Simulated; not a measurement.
# W2C2, PBE +U with spin-orbit coupling: a self-consistent calculation at fixed positions

Program: an electronic-structure code (development build), plane waves with its own PAW datasets. The cell matches entry 2102295 of the Crystallography Open Database, at 0.985 times its volume per atom.

## Input

Lengths are in Å, energies in eV and positions fractional. Keys for the starting density, mixing and convergence are left out.

```yaml
crystal:
  lattice:
    - [1.44194087, 2.49751681, 0.0]
    - [-1.44194087, 2.49751681, 2.81463038]
    - [2.88388175, 0.0, 2.81463038]
  atoms:
    - { symbol: W, position: [0.0, 0.0, 0.0], spin: 1, spin_axis: [0.71565, 0.0, 0.69846] }
    - { symbol: W, position: [0.5, 0.5, 0.5], spin: 1, spin_axis: [0.71565, 0.0, 0.69846] }
    - { symbol: C, position: [0.25, 0.08333, 0.41667] }
    - { symbol: C, position: [0.75, 0.58333, 0.91667] }
kpoints:
  mp_grid: { grid: [7, 5, 5], shift: [0.0, 0.0, 0.0] }
magnetization:
  noncollinear: true
  spin_orbit: true
scf:
  occupations: { method: fermi_dirac }
hamiltonian:
  pseudopotentials: { kind: paw_fr }
  xc: pbe
  hubbard:
    projectors: all-electron-ortho-atomic
    sites: [{ species: W, l: d, u_eff: 2.1 }]
basis:
  ecutwfc: 420
```

## Result

- Free energy: -21316.1130 eV per cell, -5329.0283 eV per atom (its zero depends on the PAW datasets)
- Energy extrapolated to zero smearing: -21316.1036 eV per cell
- Valence electrons: 36
- k-points at the start of the run: 175
- Spin: spinor wavefunctions, with every site's spin moment under 0.01 μB

Electrons near each atom are the smooth valence density's integral over a sphere (radii in Å: W 1.40, C 1.06). The spheres may overlap, only waves up to 11 Å⁻¹ are summed, and the values aren't ionic charges.

| Atom | Electrons |
|---|---|
| W 1 | 13.08 |
| W 2 | 13.08 |
| C 3 | 4.16 |
| C 4 | 4.16 |

Eigenvalues of the Hubbard occupation matrices (spin and orbital together):

- W 1 5d: 0.41 0.41 0.43 0.43 0.46 0.46 0.53 0.53 0.53 0.53
- W 2 5d: 0.41 0.41 0.43 0.43 0.46 0.46 0.53 0.53 0.53 0.53

Long-wave Fourier components of the smooth valence density, as its integral over the cell times exp(-iG·r), in electrons:

| h k l | d, Å | Re | Im |
|---|---|---|---|
| 0 1 1 | 2.815 | 9.12 | 0.00 |
| 1 1 0 | 2.498 | 9.59 | -3.22 |
| 0 1 -1 | 2.498 | 9.59 | 3.22 |
| 1 0 1 | 2.498 | 9.59 | 3.22 |
| 1 0 -1 | 1.868 | 7.70 | 1.82 |
| 1 2 1 | 1.868 | 7.70 | 1.82 |
| 0 0 2 | 1.868 | 7.70 | 1.82 |
| 1 1 2 | 1.868 | 7.70 | -1.82 |
| 0 2 0 | 1.868 | 7.70 | -1.82 |
| 1 -1 0 | 1.868 | 7.70 | -1.82 |
| 1 2 -1 | 1.442 | 3.99 | 0.00 |
| 2 1 1 | 1.442 | 4.00 | 0.00 |
| 1 -1 2 | 1.442 | 3.99 | 0.00 |
| 0 2 2 | 1.407 | 3.62 | 0.00 |

This state isn't known to be the ground state.
